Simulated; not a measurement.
# FeC6Rb2Na, a composed functional: a self-consistent calculation at fixed positions

Program: an electronic-structure code (development build), plane waves with its own PAW datasets. The cell is a known structure type with other elements put in, then strained and with its atoms displaced. It was generated, and needn't be a real material.

## Input

Lengths are in Å, energies in eV and positions fractional. Keys for the starting density, mixing and convergence are left out.

```yaml
crystal:
  lattice:
    - [0.005016, 4.134828, 4.148916]
    - [4.140303, -0.002341, 4.156273]
    - [4.147183, 4.149065, -0.009221]
  atoms:
    - { symbol: Fe, position: [0.012109, 0.007249, 0.983611] }
    - { symbol: C, position: [0.794348, 0.229583, 0.215135] }
    - { symbol: C, position: [0.162777, 0.802295, 0.239225] }
    - { symbol: C, position: [0.207791, 0.77556, 0.814653] }
    - { symbol: C, position: [0.772441, 0.268039, 0.749892] }
    - { symbol: C, position: [0.219808, 0.215363, 0.782925] }
    - { symbol: C, position: [0.794554, 0.775441, 0.184791] }
    - { symbol: Rb, position: [0.287981, 0.227346, 0.264044] }
    - { symbol: Rb, position: [0.707573, 0.764435, 0.785449] }
    - { symbol: Na, position: [0.453326, 0.474998, 0.541255] }
kpoints:
  mp_grid: { grid: [2, 2, 2], shift: [0, 0, 0] }
magnetization:
  spin_polarized: false
scf:
  occupations: { method: fermi_dirac, width: 0.14 }
hamiltonian:
  pseudopotentials: { kind: paw }
  xc: { preset: r2scan0, exx: 0.069 }
basis:
  ecutwfc: 500
```

## Result

The hybrid ran on the mesh above. Its free energy and density were then corrected to a 4×4×4 mesh, by adding the change that an r2SCAN run showed between the two meshes.

- Free energy: -14013.3166 eV per cell, -1401.3317 eV per atom (its zero depends on the PAW datasets)
- Valence electrons: 67
- k-points at the start of the run: 8
- Spin: not polarised

Electrons near each atom are the smooth valence density's integral over a sphere (radii in Å: Fe 1.40, C 1.06, Rb 1.40, Na 1.40). The spheres may overlap, only waves up to 11 Å⁻¹ are summed, and the values aren't ionic charges.

| Atom | Electrons |
|---|---|
| Fe 1 | 18.50 |
| C 2 | 3.33 |
| C 3 | 3.53 |
| C 4 | 3.63 |
| C 5 | 3.27 |
| C 6 | 3.57 |
| C 7 | 3.33 |
| Rb 8 | 7.58 |
| Rb 9 | 7.59 |
| Na 10 | 8.86 |

Long-wave Fourier components of the smooth valence density, as its integral over the cell times exp(-iG·r), in electrons:

| h k l | d, Å | Re | Im |
|---|---|---|---|
| 0 0 1 | 4.800 | 11.0 | 3.34 |
| 0 1 0 | 4.790 | 10.2 | -1.97 |
| 1 1 1 | 4.786 | 10.4 | -1.87 |
| 1 0 0 | 4.779 | 8.33 | -2.92 |
| 1 1 0 | 4.157 | 14.7 | 1.03 |
| 1 0 1 | 4.143 | 15.9 | 0.66 |
| 0 1 1 | 4.141 | 15.8 | 1.72 |
| 0 1 -1 | 2.940 | 21.5 | 4.16 |
| 1 0 -1 | 2.935 | 20.9 | 3.69 |
| 1 2 1 | 2.933 | 21.5 | -0.02 |
| 1 1 2 | 2.933 | 22.0 | -0.20 |
| 2 1 1 | 2.929 | 21.4 | -0.33 |
| 1 -1 0 | 2.925 | 22.1 | -1.59 |
| 1 1 -1 | 2.509 | 2.49 | -6.10 |

This state isn't known to be the ground state.
